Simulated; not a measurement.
# Cu4F10O2, PBE +U: a self-consistent calculation at fixed positions

Program: an electronic-structure code (development build), plane waves with its own PAW datasets. The cell is a known structure type with other elements put in, at an estimated volume. It was generated, and needn't be a real material.

## Input

Lengths are in Å, energies in eV and positions fractional. Keys for the starting density, mixing and convergence are left out.

```yaml
crystal:
  lattice:
    - [4.24320983, 3.07725343, 0.0]
    - [4.24320983, -3.07725343, 0.0]
    - [-0.79356404, -3.07725343, -6.91287345]
  atoms:
    - { symbol: Cu, position: [0.70278, 0.02825, 0.67453], spin: 1.0 }
    - { symbol: Cu, position: [0.29722, 0.97175, 0.32547], spin: 1.0 }
    - { symbol: Cu, position: [0.0, 0.5, 0.5], spin: 1.0 }
    - { symbol: Cu, position: [0.5, 0.5, 0.0], spin: 1.0 }
    - { symbol: F, position: [0.7781, 0.2775, 0.5006] }
    - { symbol: F, position: [0.2219, 0.7225, 0.4994] }
    - { symbol: F, position: [0.1555, 0.3966, 0.7589] }
    - { symbol: F, position: [0.8445, 0.6034, 0.2411] }
    - { symbol: F, position: [0.0919, 0.8771, 0.7982] }
    - { symbol: F, position: [0.3247, 0.7063, 0.2018] }
    - { symbol: F, position: [0.9081, 0.1229, 0.2018] }
    - { symbol: F, position: [0.6753, 0.2937, 0.7982] }
    - { symbol: F, position: [0.6503, 0.8007, 0.8496] }
    - { symbol: F, position: [0.3497, 0.1993, 0.1504] }
    - { symbol: O, position: [0.6944, 0.8056, 0.5] }
    - { symbol: O, position: [0.3056, 0.1944, 0.5] }
kpoints:
  mp_grid: { grid: [4, 4, 3], shift: [0.5, 0.5, 0.0] }
magnetization:
  spin_polarized: true
scf:
  occupations: { method: gaussian, width: 0.0884 }
hamiltonian:
  pseudopotentials: { kind: paw }
  xc: pbe
  hubbard:
    projectors: all-electron-ortho-atomic
    sites: [{ species: Cu, l: d, u_eff: 2.69 }]
basis:
  ecutwfc: 420
```

## Result

- Free energy: -35696.0480 eV per cell, -2231.0030 eV per atom (its zero depends on the PAW datasets)
- Energy extrapolated to zero smearing: -35696.0290 eV per cell
- Valence electrons: 158
- k-points at the start of the run: 24
- Spin: collinear
- Total spin moment of the cell: about 1.1 μB

Electrons near each atom are the smooth valence density's integral over a sphere (radii in Å: Cu 1.40, F 0.96, O 0.95). The spheres may overlap, only waves up to 11 Å⁻¹ are summed, and the values aren't ionic charges. The spin moments are the program's own, from other spheres that don't overlap.

| Atom | Electrons | Spin moment, μB |
|---|---|---|
| Cu 1 | 20.21 | -0.33 |
| Cu 2 | 20.21 | -0.33 |
| Cu 3 | 20.12 | 0.43 |
| Cu 4 | 17.67 | 0.61 |
| F 5 | 6.65 | 0.06 |
| F 6 | 6.65 | 0.06 |
| F 7 | 6.63 | 0.05 |
| F 8 | 6.63 | 0.05 |
| F 9 | 6.64 | 0.04 |
| F 10 | 6.63 | 0.04 |
| F 11 | 6.64 | 0.04 |
| F 12 | 6.63 | 0.04 |
| F 13 | 6.63 | -0.05 |
| F 14 | 6.63 | -0.05 |
| O 15 | 5.52 | 0.21 |
| O 16 | 5.52 | 0.21 |

Long-wave Fourier components of the smooth valence density, as its integral over the cell times exp(-iG·r), in electrons:

| h k l | d, Å | Re | Im |
|---|---|---|---|
| 0 0 1 | 6.913 | -24.2 | 0.00 |
| 0 1 0 | 4.781 | 0.46 | 0.00 |
| 1 0 -1 | 4.781 | 0.46 | 0.00 |
| 0 1 1 | 4.581 | -6.37 | 0.00 |
| 1 0 0 | 4.581 | -6.37 | 0.00 |
| 1 1 0 | 4.215 | -1.63 | 0.00 |
| 1 1 -1 | 3.797 | 63.6 | 0.00 |
| 0 1 -1 | 3.499 | -17.4 | 0.00 |
| 1 0 -2 | 3.499 | -17.4 | 0.00 |
| 0 0 2 | 3.456 | -0.64 | 0.00 |
| 1 1 1 | 3.429 | -1.61 | 0.00 |
| 0 1 2 | 3.272 | -53.5 | 0.00 |
| 1 0 1 | 3.272 | -53.5 | 0.00 |
| 1 -1 -1 | 3.077 | 64.7 | 0.00 |

This state isn't known to be the ground state.
